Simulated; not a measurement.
# Cu4Pb2O4, LDA: a self-consistent calculation at fixed positions

Program: an electronic-structure code (development build), plane waves with its own PAW datasets. The cell matches entry 1535315 of the Crystallography Open Database, at 0.981 times its volume per atom.

## Input

Lengths are in Å, energies in eV and positions fractional. Keys for the starting density, mixing and convergence are left out.

```yaml
crystal:
  lattice:
    - [4.08523694, 4.11847529, 0.0]
    - [4.08523694, -4.11847529, 0.0]
    - [4.04712959, 0.0, -4.39797555]
  atoms:
    - { symbol: Cu, position: [0.0, 0.0, 0.0] }
    - { symbol: Cu, position: [0.0, 0.0, 0.5] }
    - { symbol: Pb, position: [0.3725, 0.6275, 0.75] }
    - { symbol: Pb, position: [0.6275, 0.3725, 0.25] }
    - { symbol: O, position: [0.3541, 0.9875, 0.7899] }
    - { symbol: O, position: [0.0125, 0.6459, 0.7101] }
    - { symbol: O, position: [0.6459, 0.0125, 0.2101] }
    - { symbol: O, position: [0.9875, 0.3541, 0.2899] }
    - { symbol: Cu, position: [0.5, 0.0, 0.0] }
    - { symbol: Cu, position: [0.0, 0.5, 0.5] }
kpoints:
  mp_grid: { grid: [4, 4, 4], shift: [0.0, 0.0, 0.0] }
magnetization:
  spin_polarized: false
scf:
  occupations: { method: tetrahedron }
  lower_state_search: "off"
hamiltonian:
  pseudopotentials: { kind: paw }
  xc: lda
basis:
  ecutwfc: 420
```

## Result

- Free energy: -51645.1266 eV per cell, -5164.5127 eV per atom (its zero depends on the PAW datasets)
- Valence electrons: 128
- k-points at the start of the run: 24
- Spin: not polarised

Electrons near each atom are the smooth valence density's integral over a sphere (radii in Å: Cu 1.40, Pb 1.40, O 0.95). The spheres may overlap, only waves up to 11 Å⁻¹ are summed, and the values aren't ionic charges.

| Atom | Electrons |
|---|---|
| Cu 1 | 18.98 |
| Cu 2 | 18.98 |
| Pb 3 | 12.01 |
| Pb 4 | 12.01 |
| O 5 | 5.69 |
| O 6 | 5.69 |
| O 7 | 5.69 |
| O 8 | 5.69 |
| Cu 9 | 19.03 |
| Cu 10 | 19.03 |

Long-wave Fourier components of the smooth valence density, as the integral over the cell of the density times exp(-iG·r), in electrons:

| h k l | d, Å | Re | Im |
|---|---|---|---|
| 0 1 0 | 4.856 | 23.3 | 0.00 |
| 1 0 0 | 4.856 | 23.3 | 0.00 |
| 0 1 1 | 4.829 | 13.9 | 0.00 |
| 1 0 1 | 4.829 | -13.9 | 0.00 |
| 1 -1 0 | 4.119 | -14.3 | 0.00 |
| 1 -1 1 | 3.006 | -2.19 | 0.00 |
| 1 -1 -1 | 3.006 | 2.19 | 0.00 |
| 1 1 0 | 3.006 | 5.33 | 0.00 |
| 1 1 2 | 2.980 | 0.56 | 0.00 |
| 0 2 1 | 2.900 | 23.9 | 0.00 |
| 2 0 1 | 2.900 | -23.9 | 0.00 |
| 0 1 -1 | 2.623 | 46.2 | 0.00 |
| 1 0 -1 | 2.623 | -46.2 | 0.00 |
| 0 1 2 | 2.610 | 36.0 | 0.00 |

This state isn't known to be the ground state.
